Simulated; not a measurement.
# Sm2Te6, PBE: a self-consistent calculation at fixed positions

Program: an electronic-structure code (development build), plane waves with its own PAW datasets. The cell is strained, with displaced atoms. It was generated, and needn't be a real material.

## Input

Lengths are in Å, energies in eV and positions fractional. Keys for the starting density, mixing and convergence are left out.

```yaml
crystal:
  lattice:
    - [4.3713, 0.008458, 0.016826]
    - [2.160601, -12.923661, -0.099913]
    - [-0.016875, -0.036682, -4.320587]
  atoms:
    - { symbol: Sm, position: [0.170534, 0.664099, 0.764154] }
    - { symbol: Sm, position: [0.84526, 0.333236, 0.235292] }
    - { symbol: Te, position: [0.322788, 0.406934, 0.760722] }
    - { symbol: Te, position: [0.699855, 0.593297, 0.231301] }
    - { symbol: Te, position: [0.404202, 0.138582, 0.247655] }
    - { symbol: Te, position: [0.566402, 0.859781, 0.756578] }
    - { symbol: Te, position: [0.06922, 0.856862, 0.232239] }
    - { symbol: Te, position: [0.943219, 0.134523, 0.728228] }
kpoints:
  mp_grid: { grid: [4, 2, 4], shift: [0.5, 0.5, 0.0] }
magnetization:
  spin_polarized: false
scf:
  occupations: { method: fermi_dirac }
  lower_state_search: "off"
hamiltonian:
  pseudopotentials: { kind: paw }
  xc: pbe
basis:
  ecutwfc: 420
```

## Result

- Free energy: -58367.0865 eV per cell, -7295.8858 eV per atom (its zero depends on the PAW datasets)
- Energy extrapolated to zero smearing: -58366.2767 eV per cell
- Valence electrons: 128
- k-points at the start of the run: 16
- Spin: not polarised

Electrons near each atom are the smooth valence density's integral over a sphere (radii in Å: Sm 1.40, Te 1.40). The spheres may overlap, only waves up to 11 Å⁻¹ are summed, and the values aren't ionic charges.

| Atom | Electrons |
|---|---|
| Sm 1 | 13.66 |
| Sm 2 | 13.65 |
| Te 3 | 14.17 |
| Te 4 | 14.17 |
| Te 5 | 14.05 |
| Te 6 | 14.04 |
| Te 7 | 14.05 |
| Te 8 | 14.04 |

Long-wave Fourier components of the smooth valence density, as its integral over the cell times exp(-iG·r), in electrons:

| h k l | d, Å | Re | Im |
|---|---|---|---|
| 0 1 0 | 12.926 | -1.68 | 0.53 |
| 0 2 0 | 6.463 | -12.1 | -0.55 |
| 0 0 1 | 4.320 | 4.70 | 0.02 |
| 1 0 0 | 4.313 | 4.01 | -2.74 |
| 0 3 0 | 4.309 | -14.2 | -1.43 |
| 1 1 0 | 4.307 | 4.94 | -2.52 |
| 0 1 1 | 4.118 | -8.88 | 2.89 |
| 0 1 -1 | 4.077 | 3.49 | 2.60 |
| 1 -1 0 | 3.904 | 0.11 | -0.90 |
| 1 2 0 | 3.892 | -7.47 | -1.13 |
| 0 2 1 | 3.620 | -2.89 | 3.69 |
| 0 2 -1 | 3.564 | 2.24 | 1.14 |
| 1 -2 0 | 3.344 | -9.27 | 2.92 |
| 1 3 0 | 3.332 | -11.6 | 1.85 |

This state isn't known to be the ground state.
